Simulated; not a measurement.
# Se4TiZr, CAM-B3LYP: a self-consistent calculation at fixed positions

Program: an electronic-structure code (development build), plane waves with its own PAW datasets. The cell matches entry 1523424 of the Crystallography Open Database, at 1.013 times its volume per atom.

## Input

Lengths are in Å, energies in eV and positions fractional. Keys for the starting density, mixing and convergence are left out.

```yaml
crystal:
  lattice:
    - [6.126705, 0.0, 0.0]
    - [0.0, 3.685062, 0.0]
    - [0.0, 0.0, 6.227143]
  atoms:
    - { symbol: Se, position: [0.25, 0.0, 0.33] }
    - { symbol: Se, position: [0.75, 0.0, 0.67] }
    - { symbol: Ti, position: [0.0, 0.0, 0.0], spin: 1.0 }
    - { symbol: Se, position: [0.25, 0.5, 0.83] }
    - { symbol: Se, position: [0.75, 0.5, 0.17] }
    - { symbol: Zr, position: [0.0, 0.5, 0.5] }
kpoints:
  mp_grid: { grid: [3, 5, 3], shift: [0, 0, 0] }
magnetization:
  spin_polarized: true
scf:
  occupations: { method: gaussian, width: 0.2495 }
hamiltonian:
  pseudopotentials: { kind: paw }
  xc: cam_b3lyp
basis:
  ecutwfc: 420
```

## Result

- Free energy: -28639.7777 eV per cell, -4773.2963 eV per atom (its zero depends on the PAW datasets)
- Energy extrapolated to zero smearing: -28639.7777 eV per cell
- Valence electrons: 88
- k-points at the start of the run: 15
- Spin: collinear, with every site's spin moment under 0.01 μB

Electrons near each atom are the smooth valence density's integral over a sphere (radii in Å: Se 1.40, Ti 1.40, Zr 1.40). The spheres may overlap, only waves up to 11 Å⁻¹ are summed, and the values aren't ionic charges.

| Atom | Electrons |
|---|---|
| Se 1 | 15.23 |
| Se 2 | 15.23 |
| Ti 3 | 10.72 |
| Se 4 | 15.17 |
| Se 5 | 15.17 |
| Zr 6 | 10.07 |

Long-wave Fourier components of the smooth valence density, as its integral over the cell times exp(-iG·r), in electrons:

| h k l | d, Å | Re | Im |
|---|---|---|---|
| 0 0 1 | 6.227 | 0.53 | 0.00 |
| 1 0 0 | 6.127 | 19.9 | 0.00 |
| 1 0 1 | 4.367 | 0.82 | 0.00 |
| 1 0 -1 | 4.367 | 0.88 | 0.00 |
| 0 1 0 | 3.685 | 1.07 | 0.00 |
| 0 1 1 | 3.171 | -8.23 | 0.00 |
| 0 1 -1 | 3.171 | -8.23 | 0.00 |
| 1 1 0 | 3.158 | 1.27 | 0.00 |
| 1 -1 0 | 3.158 | 1.27 | 0.00 |
| 0 0 2 | 3.114 | -10.6 | 0.00 |
| 2 0 0 | 3.063 | -31.1 | 0.00 |
| 1 1 1 | 2.816 | -24.7 | 0.00 |
| 1 1 -1 | 2.816 | 48.9 | 0.00 |
| 1 -1 1 | 2.816 | -24.7 | 0.00 |

This state isn't known to be the ground state.
